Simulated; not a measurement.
# O2PbCs2, r2SCAN with spin-orbit coupling: a self-consistent calculation at fixed positions

Program: an electronic-structure code (development build), plane waves with its own PAW datasets. The cell is a known structure type with other elements put in, at an estimated volume. It was generated, and needn't be a real material.

## Input

Lengths are in Å, energies in eV and positions fractional. Keys for the starting density, mixing and convergence are left out.

```yaml
crystal:
  lattice:
    - [0.0, 4.437693, 0.0]
    - [4.437693, 0.0, 0.0]
    - [2.218847, 2.218847, -7.401256]
  atoms:
    - { symbol: O, position: [0.136, 0.136, 0.728] }
    - { symbol: O, position: [0.864, 0.864, 0.272] }
    - { symbol: Pb, position: [0.0, 0.0, 0.0] }
    - { symbol: Cs, position: [0.343, 0.343, 0.314] }
    - { symbol: Cs, position: [0.657, 0.657, 0.686] }
kpoints:
  mp_grid: { grid: [4, 4, 3], shift: [0.0, 0.0, 0.5] }
magnetization:
  noncollinear: true
  spin_orbit: true
scf:
  occupations: { method: cold, width: 0.0294 }
hamiltonian:
  pseudopotentials: { kind: paw_fr }
  xc: r2scan
basis:
  ecutwfc: 500
```

## Result

- Free energy: -24369.6043 eV per cell, -4873.9209 eV per atom (its zero depends on the PAW datasets)
- Energy extrapolated to zero smearing: -24369.6043 eV per cell
- Valence electrons: 44
- k-points at the start of the run: 17
- Spin: spinor wavefunctions, with every site's spin moment under 0.01 μB

Electrons near each atom are the smooth valence density's integral over a sphere (radii in Å: O 0.95, Pb 1.40, Cs 1.40). The spheres may overlap, only waves up to 11 Å⁻¹ are summed, and the values aren't ionic charges.

| Atom | Electrons |
|---|---|
| O 1 | 5.58 |
| O 2 | 5.58 |
| Pb 3 | 12.25 |
| Cs 4 | 6.70 |
| Cs 5 | 6.70 |

Long-wave Fourier components of the smooth valence density, as the integral over the cell of the density times exp(-iG·r), in electrons:

| h k l | d, Å | Re | Im |
|---|---|---|---|
| 0 0 1 | 7.401 | 5.00 | 0.00 |
| 0 1 0 | 4.251 | 11.4 | 0.00 |
| 0 1 1 | 4.251 | 11.4 | 0.00 |
| 1 0 0 | 4.251 | 11.4 | 0.00 |
| 1 0 1 | 4.251 | 11.4 | 0.00 |
| 0 0 2 | 3.701 | -6.89 | 0.00 |
| 0 1 2 | 3.300 | 7.05 | 0.00 |
| 0 1 -1 | 3.300 | 7.05 | 0.00 |
| 1 0 2 | 3.300 | 7.05 | 0.00 |
| 1 0 -1 | 3.300 | 7.05 | 0.00 |
| 1 1 1 | 3.138 | 23.7 | 0.00 |
| 1 -1 0 | 3.138 | 23.7 | 0.00 |
| 1 1 0 | 2.889 | 3.72 | 0.00 |
| 1 1 2 | 2.889 | 3.72 | 0.00 |

A later search on this cell and these settings reached a lower state, so the state above isn't the ground state.
